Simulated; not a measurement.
# Ni2P2Se2, a composed functional: a self-consistent calculation at fixed positions

Program: an electronic-structure code (development build), plane waves with its own PAW datasets. The cell is a known structure type with other elements put in, at an estimated volume. It was generated, and needn't be a real material.

## Input

Lengths are in Å, energies in eV and positions fractional. Keys for the starting density, mixing and convergence are left out.

```yaml
crystal:
  lattice:
    - [0.0, 0.0, 4.637264]
    - [3.330058, 0.0, 0.0]
    - [1.665029, 5.930042, -2.318632]
  atoms:
    - { symbol: Ni, position: [0.6188, 0.8812, 0.2376], spin: 2.0 }
    - { symbol: Ni, position: [0.3812, 0.1188, 0.7624], spin: 2.0 }
    - { symbol: P, position: [0.221, 0.5, 0.0] }
    - { symbol: P, position: [0.779, 0.5, 0.0] }
    - { symbol: Se, position: [0.211, 0.789, 0.422] }
    - { symbol: Se, position: [0.789, 0.211, 0.578] }
kpoints:
  mp_grid: { grid: [4, 6, 3], shift: [0, 0, 0] }
magnetization:
  spin_polarized: true
scf:
  occupations: { method: fermi_dirac, width: 0.0331 }
hamiltonian:
  pseudopotentials: { kind: paw }
  xc:
    exchange: pbe
    correlation: pbe
    exx: [{ coeff: 0.183, omega: 0.516 }, { coeff: 0.124 }]
basis:
  ecutwfc: 420
```

## Result

- Free energy: -24127.4716 eV per cell, -4021.2453 eV per atom (its zero depends on the PAW datasets)
- Energy extrapolated to zero smearing: -24127.4713 eV per cell
- Valence electrons: 78
- k-points at the start of the run: 38
- Spin: collinear
- Total spin moment of the cell: about 1.0 μB

Electrons near each atom are the smooth valence density's integral over a sphere (radii in Å: Ni 1.38, P 1.39, Se 1.40). The spheres may overlap, only waves up to 11 Å⁻¹ are summed, and the values aren't ionic charges. The spin moments are the program's own, from other spheres that don't overlap.

| Atom | Electrons | Spin moment, μB |
|---|---|---|
| Ni 1 | 17.70 | 0.52 |
| Ni 2 | 17.70 | 0.52 |
| P 3 | 4.76 | -0.01 |
| P 4 | 4.76 | -0.01 |
| Se 5 | 14.96 | 0.01 |
| Se 6 | 14.96 | 0.01 |

Long-wave Fourier components of the smooth valence density, as its integral over the cell times exp(-iG·r), in electrons:

| h k l | d, Å | Re | Im |
|---|---|---|---|
| 0 0 1 | 5.930 | -14.9 | 0.00 |
| 1 0 0 | 4.319 | -15.4 | 0.00 |
| 1 0 -1 | 4.319 | -15.4 | 0.00 |
| 0 1 0 | 3.206 | 22.1 | 0.00 |
| 0 1 1 | 3.206 | 22.1 | 0.00 |
| 1 0 1 | 3.009 | 2.98 | 0.00 |
| 1 0 -2 | 3.009 | 2.98 | 0.00 |
| 0 0 2 | 2.965 | -11.5 | 0.00 |
| 1 1 0 | 2.705 | -6.17 | 0.00 |
| 1 -1 -1 | 2.705 | -6.17 | 0.00 |
| 0 1 2 | 2.547 | -30.5 | 0.00 |
| 0 1 -1 | 2.547 | -30.5 | 0.00 |
| 1 1 1 | 2.461 | -18.8 | 0.00 |
| 1 1 -1 | 2.461 | -18.8 | 0.00 |

This state isn't known to be the ground state.
